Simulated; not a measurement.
# Si4Ce4Ir4, PBE: a self-consistent calculation at fixed positions

Program: an electronic-structure code (development build), plane waves with its own PAW datasets. The cell matches entry 1535241 of the Crystallography Open Database, at 1.049 times its volume per atom.

## Input

Lengths are in Å, energies in eV and positions fractional. Keys for the starting density, mixing and convergence are left out.

```yaml
crystal:
  lattice:
    - [6.393399, 0.0, 0.0]
    - [0.0, 6.393399, 0.0]
    - [0.0, 0.0, 6.393399]
  atoms:
    - { symbol: Si, position: [0.9089, 0.9089, 0.9089] }
    - { symbol: Si, position: [0.5911, 0.0911, 0.4089] }
    - { symbol: Si, position: [0.4089, 0.5911, 0.0911] }
    - { symbol: Si, position: [0.0911, 0.4089, 0.5911] }
    - { symbol: Ce, position: [0.6183, 0.6183, 0.6183] }
    - { symbol: Ce, position: [0.8817, 0.3817, 0.1183] }
    - { symbol: Ce, position: [0.1183, 0.8817, 0.3817] }
    - { symbol: Ce, position: [0.3817, 0.1183, 0.8817] }
    - { symbol: Ir, position: [0.32816, 0.32816, 0.32816] }
    - { symbol: Ir, position: [0.17184, 0.67184, 0.82816] }
    - { symbol: Ir, position: [0.82816, 0.17184, 0.67184] }
    - { symbol: Ir, position: [0.67184, 0.82816, 0.17184] }
kpoints:
  mp_grid: { grid: [3, 3, 3], shift: [0.5, 0.5, 0.5] }
magnetization:
  spin_polarized: false
scf:
  occupations: { method: fermi_dirac }
  lower_state_search: "off"
hamiltonian:
  pseudopotentials: { kind: paw }
  xc: pbe
basis:
  ecutwfc: 420
```

## Result

- Free energy: -76597.6575 eV per cell, -6383.1381 eV per atom (its zero depends on the PAW datasets)
- Energy extrapolated to zero smearing: -76597.1651 eV per cell
- Valence electrons: 132
- k-points at the start of the run: 4
- Spin: not polarised

Electrons near each atom are the smooth valence density's integral over a sphere (radii in Å: Si 1.40, Ce 1.40, Ir 1.40). The spheres may overlap, only waves up to 11 Å⁻¹ are summed, and the values aren't ionic charges.

| Atom | Electrons |
|---|---|
| Si 1 | 3.91 |
| Si 2 | 3.91 |
| Si 3 | 3.91 |
| Si 4 | 3.91 |
| Ce 5 | 9.26 |
| Ce 6 | 9.26 |
| Ce 7 | 9.26 |
| Ce 8 | 9.26 |
| Ir 9 | 16.23 |
| Ir 10 | 16.23 |
| Ir 11 | 16.23 |
| Ir 12 | 16.23 |

Long-wave Fourier components of the smooth valence density, as its integral over the cell times exp(-iG·r), in electrons:

| h k l | d, Å | Re | Im |
|---|---|---|---|
| 0 1 1 | 4.521 | 0.00 | 11.4 |
| 0 1 -1 | 4.521 | 0.00 | 11.4 |
| 1 0 1 | 4.521 | 0.00 | 11.4 |
| 1 0 -1 | 4.521 | 0.00 | -11.4 |
| 1 1 0 | 4.521 | 0.00 | 11.4 |
| 1 -1 0 | 4.521 | 0.00 | 11.4 |
| 1 1 1 | 3.691 | -10.6 | 23.9 |
| 1 1 -1 | 3.691 | -10.6 | -23.9 |
| 1 -1 1 | 3.691 | -10.6 | -23.9 |
| 1 -1 -1 | 3.691 | -10.6 | 23.9 |
| 0 0 2 | 3.197 | -19.8 | 0.00 |
| 0 2 0 | 3.197 | -19.8 | 0.00 |
| 2 0 0 | 3.197 | -19.8 | 0.00 |
| 0 1 2 | 2.859 | 0.00 | 0.29 |

This state isn't known to be the ground state.
